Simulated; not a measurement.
# IrRb2F6, PBE: a self-consistent calculation at fixed positions

Program: an electronic-structure code (development build), plane waves with its own PAW datasets. The cell is a known structure type with other elements put in, at an estimated volume. It was generated, and needn't be a real material.

## Input

Lengths are in Å, energies in eV and positions fractional. Keys for the starting density, mixing and convergence are left out.

```yaml
crystal:
  lattice:
    - [6.315756, 0.0, 0.0]
    - [-3.157878, 5.469608, 0.0]
    - [0.0, 0.0, 5.067499]
  atoms:
    - { symbol: Ir, position: [0.0, 0.0, 0.5] }
    - { symbol: Rb, position: [0.6667, 0.3333, 0.19957] }
    - { symbol: Rb, position: [0.3333, 0.6667, 0.80043] }
    - { symbol: F, position: [0.1497, 0.2995, 0.2862] }
    - { symbol: F, position: [0.7005, 0.8502, 0.2862] }
    - { symbol: F, position: [0.1498, 0.8503, 0.2862] }
    - { symbol: F, position: [0.2995, 0.1497, 0.7138] }
    - { symbol: F, position: [0.8502, 0.7005, 0.7138] }
    - { symbol: F, position: [0.8503, 0.1498, 0.7138] }
kpoints:
  mp_grid: { grid: [4, 4, 4], shift: [0.0, 0.0, 0.0] }
magnetization:
  spin_polarized: false
scf:
  occupations: { method: fermi_dirac }
  lower_state_search: "off"
hamiltonian:
  pseudopotentials: { kind: paw }
  xc: pbe
basis:
  ecutwfc: 420
```

## Result

- Free energy: -23323.2946 eV per cell, -2591.4772 eV per atom (its zero depends on the PAW datasets)
- Energy extrapolated to zero smearing: -23323.1629 eV per cell
- Valence electrons: 77
- k-points at the start of the run: 24
- Spin: not polarised

Electrons near each atom are the smooth valence density's integral over a sphere (radii in Å: Ir 1.40, Rb 1.40, F 0.96). The spheres may overlap, only waves up to 11 Å⁻¹ are summed, and the values aren't ionic charges.

| Atom | Electrons |
|---|---|
| Ir 1 | 16.37 |
| Rb 2 | 7.44 |
| Rb 3 | 7.44 |
| F 4 | 6.69 |
| F 5 | 6.69 |
| F 6 | 6.69 |
| F 7 | 6.69 |
| F 8 | 6.69 |
| F 9 | 6.69 |

Long-wave Fourier components of the smooth valence density, as its integral over the cell times exp(-iG·r), in electrons:

| h k l | d, Å | Re | Im |
|---|---|---|---|
| 0 1 0 | 5.470 | 18.7 | 0.00 |
| 1 0 0 | 5.470 | 18.7 | 0.00 |
| 1 -1 0 | 5.470 | 18.7 | 0.00 |
| 0 0 1 | 5.067 | -18.2 | 0.00 |
| 0 1 1 | 3.717 | -16.2 | 0.00 |
| 0 1 -1 | 3.717 | -14.6 | 0.00 |
| 1 0 1 | 3.717 | -14.6 | 0.00 |
| 1 0 -1 | 3.717 | -16.2 | 0.00 |
| 1 -1 1 | 3.717 | -16.2 | 0.00 |
| 1 -1 -1 | 3.717 | -14.6 | 0.00 |
| 1 1 0 | 3.158 | 8.90 | -0.01 |
| 1 -2 0 | 3.158 | 8.90 | -0.01 |
| 2 -1 0 | 3.158 | 8.90 | 0.01 |
| 0 2 0 | 2.735 | -9.61 | 0.00 |

This state isn't known to be the ground state.
